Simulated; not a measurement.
# Sn4S4, PBE: a self-consistent calculation at fixed positions

Program: an electronic-structure code (development build), plane waves with its own PAW datasets. The cell is strained, with displaced atoms. It was generated, and needn't be a real material.

## Input

Lengths are in Å, energies in eV and positions fractional. Keys for the starting density, mixing and convergence are left out.

```yaml
crystal:
  lattice:
    - [11.960595, 0.115983, 0.22066]
    - [0.039132, 4.085602, 0.013167]
    - [0.081021, 0.01433, 4.314085]
  atoms:
    - { symbol: Sn, position: [0.128484, 0.246729, 0.127558] }
    - { symbol: Sn, position: [0.38586, 0.717744, 0.611245] }
    - { symbol: Sn, position: [0.621351, 0.226337, 0.385891] }
    - { symbol: Sn, position: [0.87628, 0.731602, 0.897564] }
    - { symbol: S, position: [0.843282, 0.273124, 0.455942] }
    - { symbol: S, position: [0.6524, 0.710896, 0.988084] }
    - { symbol: S, position: [0.334895, 0.247927, 0.03751] }
    - { symbol: S, position: [0.152134, 0.738064, 0.523493] }
kpoints:
  mp_grid: { grid: [2, 5, 4], shift: [0.0, 0.5, 0.5] }
magnetization:
  spin_polarized: false
scf:
  occupations: { method: fermi_dirac }
  lower_state_search: "off"
hamiltonian:
  pseudopotentials: { kind: paw }
  xc: pbe
basis:
  ecutwfc: 420
```

## Result

- Free energy: -27708.3840 eV per cell, -3463.5480 eV per atom (its zero depends on the PAW datasets)
- Energy extrapolated to zero smearing: -27708.3832 eV per cell
- Valence electrons: 80
- k-points at the start of the run: 20
- Spin: not polarised

Electrons near each atom are the smooth valence density's integral over a sphere (radii in Å: Sn 1.40, S 1.32). The spheres may overlap, only waves up to 11 Å⁻¹ are summed, and the values aren't ionic charges.

| Atom | Electrons |
|---|---|
| Sn 1 | 12.12 |
| Sn 2 | 11.97 |
| Sn 3 | 12.05 |
| Sn 4 | 11.99 |
| S 5 | 5.23 |
| S 6 | 5.27 |
| S 7 | 5.29 |
| S 8 | 5.24 |

Long-wave Fourier components of the smooth valence density, as its integral over the cell times exp(-iG·r), in electrons:

| h k l | d, Å | Re | Im |
|---|---|---|---|
| 1 0 0 | 11.953 | -0.68 | 0.01 |
| 2 0 0 | 5.976 | -5.69 | -0.57 |
| 0 0 1 | 4.312 | -0.18 | -2.54 |
| 1 0 1 | 4.105 | 13.2 | -0.45 |
| 0 1 0 | 4.085 | -3.21 | -0.28 |
| 1 0 -1 | 4.009 | 13.7 | 1.05 |
| 3 0 0 | 3.984 | -2.29 | 0.40 |
| 1 1 0 | 3.888 | -1.15 | 0.18 |
| 1 -1 0 | 3.843 | 0.77 | 0.50 |
| 2 0 1 | 3.560 | -23.5 | 2.16 |
| 2 0 -1 | 3.437 | 19.5 | -0.61 |
| 2 1 0 | 3.403 | -23.3 | -1.79 |
| 2 -1 0 | 3.343 | 23.8 | -5.58 |
| 4 0 0 | 2.988 | -39.0 | 1.55 |

This state isn't known to be the ground state.
